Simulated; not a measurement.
# Nd4Se3H4, a composed functional: a self-consistent calculation at fixed positions

Program: an electronic-structure code (development build), plane waves with its own PAW datasets. The cell is a known structure type with other elements put in, at an estimated volume. It was generated, and needn't be a real material.

## Input

Lengths are in Å, energies in eV and positions fractional. Keys for the starting density, mixing and convergence are left out.

```yaml
crystal:
  lattice:
    - [-8.480441, 0.0, 0.0]
    - [0.0, -3.999449, 0.0]
    - [0.0, 1.999725, 6.430175]
  atoms:
    - { symbol: Nd, position: [0.0, 0.0, 0.0] }
    - { symbol: Nd, position: [0.5, 0.01861, 0.03722] }
    - { symbol: Nd, position: [0.76372, 0.6842, 0.3684] }
    - { symbol: Nd, position: [0.23628, 0.6842, 0.3684] }
    - { symbol: Se, position: [0.645, 0.35658, 0.71316] }
    - { symbol: Se, position: [0.355, 0.35658, 0.71316] }
    - { symbol: Se, position: [0.0, 0.31145, 0.6229] }
    - { symbol: H, position: [0.7588, 0.0876, 0.1752] }
    - { symbol: H, position: [0.2412, 0.0876, 0.1752] }
    - { symbol: H, position: [0.0, 0.5856, 0.1712] }
    - { symbol: H, position: [0.5, 0.6174, 0.2348] }
kpoints:
  mp_grid: { grid: [2, 5, 3], shift: [0.5, 0.5, 0.5] }
magnetization:
  spin_polarized: false
scf:
  occupations: { method: fermi_dirac }
  lower_state_search: "off"
hamiltonian:
  pseudopotentials: { kind: paw }
  xc: { exchange: { rpbe: 0.73, pbe: 0.27 }, correlation: pbesol }
basis:
  ecutwfc: 420
```

## Result

- Free energy: -45907.0056 eV per cell, -4173.3641 eV per atom (its zero depends on the PAW datasets)
- Energy extrapolated to zero smearing: -45905.8200 eV per cell
- Valence electrons: 108
- k-points at the start of the run: 8
- Spin: not polarised

Electrons near each atom are the smooth valence density's integral over a sphere (radii in Å: Nd 1.40, Se 1.40, H 0.66). The spheres may overlap, only waves up to 11 Å⁻¹ are summed, and the values aren't ionic charges.

| Atom | Electrons |
|---|---|
| Nd 1 | 11.54 |
| Nd 2 | 11.56 |
| Nd 3 | 11.54 |
| Nd 4 | 11.54 |
| Se 5 | 15.03 |
| Se 6 | 15.03 |
| Se 7 | 15.01 |
| H 8 | 0.69 |
| H 9 | 0.69 |
| H 10 | 0.70 |
| H 11 | 0.68 |

Long-wave Fourier components of the smooth valence density, as its integral over the cell times exp(-iG·r), in electrons:

| h k l | d, Å | Re | Im |
|---|---|---|---|
| 1 0 0 | 8.480 | -1.14 | 0.00 |
| 0 0 1 | 6.430 | -8.58 | 15.4 |
| 1 0 1 | 5.124 | -6.59 | -5.73 |
| 1 0 -1 | 5.124 | -6.59 | 5.73 |
| 2 0 0 | 4.240 | 6.82 | 0.00 |
| 0 1 0 | 3.819 | -10.1 | -16.5 |
| 0 1 -1 | 3.819 | -10.1 | 16.5 |
| 2 0 1 | 3.540 | 18.6 | 12.1 |
| 2 0 -1 | 3.540 | 18.6 | -12.1 |
| 1 1 0 | 3.482 | 3.99 | 2.32 |
| 1 1 -1 | 3.482 | 3.99 | -2.32 |
| 1 -1 0 | 3.482 | 3.99 | -2.32 |
| 1 -1 1 | 3.482 | 3.99 | 2.32 |
| 0 0 2 | 3.215 | -9.85 | -12.7 |

This state isn't known to be the ground state.
